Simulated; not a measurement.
# Si2Al3Hf2, a composed functional: a self-consistent calculation at fixed positions

Program: an electronic-structure code (development build), plane waves with its own PAW datasets. The cell is a known structure type with other elements put in, then strained and with its atoms displaced. It was generated, and needn't be a real material.

## Input

Lengths are in Å, energies in eV and positions fractional. Keys for the starting density, mixing and convergence are left out.

```yaml
crystal:
  lattice:
    - [-0.049024, 3.770971, 0.023544]
    - [4.743542, -1.947162, -0.02103]
    - [1.176823, -0.053002, -6.048332]
  atoms:
    - { symbol: Si, position: [0.131477, 0.149622, 0.38126] }
    - { symbol: Si, position: [0.926727, 0.841988, 0.63475] }
    - { symbol: Al, position: [0.362247, 0.62763, 0.855227] }
    - { symbol: Al, position: [0.780468, 0.440383, 0.136721] }
    - { symbol: Hf, position: [0.608664, 0.226425, 0.695265] }
    - { symbol: Hf, position: [0.328868, 0.782525, 0.323614] }
    - { symbol: Al, position: [0.011057, 0.042518, 0.973819] }
kpoints:
  mp_grid: { grid: [5, 4, 3], shift: [0.5, 0.5, 0.0] }
magnetization:
  spin_polarized: false
scf:
  occupations: { method: fermi_dirac }
  lower_state_search: "off"
hamiltonian:
  pseudopotentials: { kind: paw }
  xc:
    exchange: { pbe: { weight: 1.0, kappa: 1.014, mu: 0.1567 } }
    correlation: lyp
basis:
  ecutwfc: 420
```

## Result

- Free energy: -34086.4559 eV per cell, -4869.4937 eV per atom (its zero depends on the PAW datasets)
- Energy extrapolated to zero smearing: -34086.4102 eV per cell
- Valence electrons: 69
- k-points at the start of the run: 30
- Spin: not polarised

Electrons near each atom are the smooth valence density's integral over a sphere (radii in Å: Si 1.40, Al 1.40, Hf 1.40). The spheres may overlap, only waves up to 11 Å⁻¹ are summed, and the values aren't ionic charges.

| Atom | Electrons |
|---|---|
| Si 1 | 4.27 |
| Si 2 | 4.38 |
| Al 3 | 2.57 |
| Al 4 | 2.41 |
| Hf 5 | 24.34 |
| Hf 6 | 24.32 |
| Al 7 | 2.58 |

Long-wave Fourier components of the smooth valence density, as its integral over the cell times exp(-iG·r), in electrons:

| h k l | d, Å | Re | Im |
|---|---|---|---|
| 0 0 1 | 6.046 | -17.7 | 1.71 |
| 0 1 0 | 4.630 | 9.31 | 0.00 |
| 0 1 1 | 4.074 | 29.1 | -2.56 |
| 1 -1 0 | 3.520 | -29.2 | -7.85 |
| 1 0 0 | 3.463 | -20.7 | -5.13 |
| 0 1 -1 | 3.375 | -35.5 | -1.44 |
| 1 -1 -1 | 3.161 | -4.83 | -0.91 |
| 1 0 1 | 3.087 | -17.3 | -1.95 |
| 0 0 2 | 3.023 | -23.8 | 3.11 |
| 1 -1 1 | 2.936 | 25.4 | 5.23 |
| 1 0 -1 | 2.930 | 31.2 | 8.77 |
| 0 1 2 | 2.789 | -25.6 | 4.01 |
| 1 -2 0 | 2.416 | 10.0 | 2.31 |
| 1 -1 -2 | 2.396 | 26.9 | 9.28 |

This state isn't known to be the ground state.
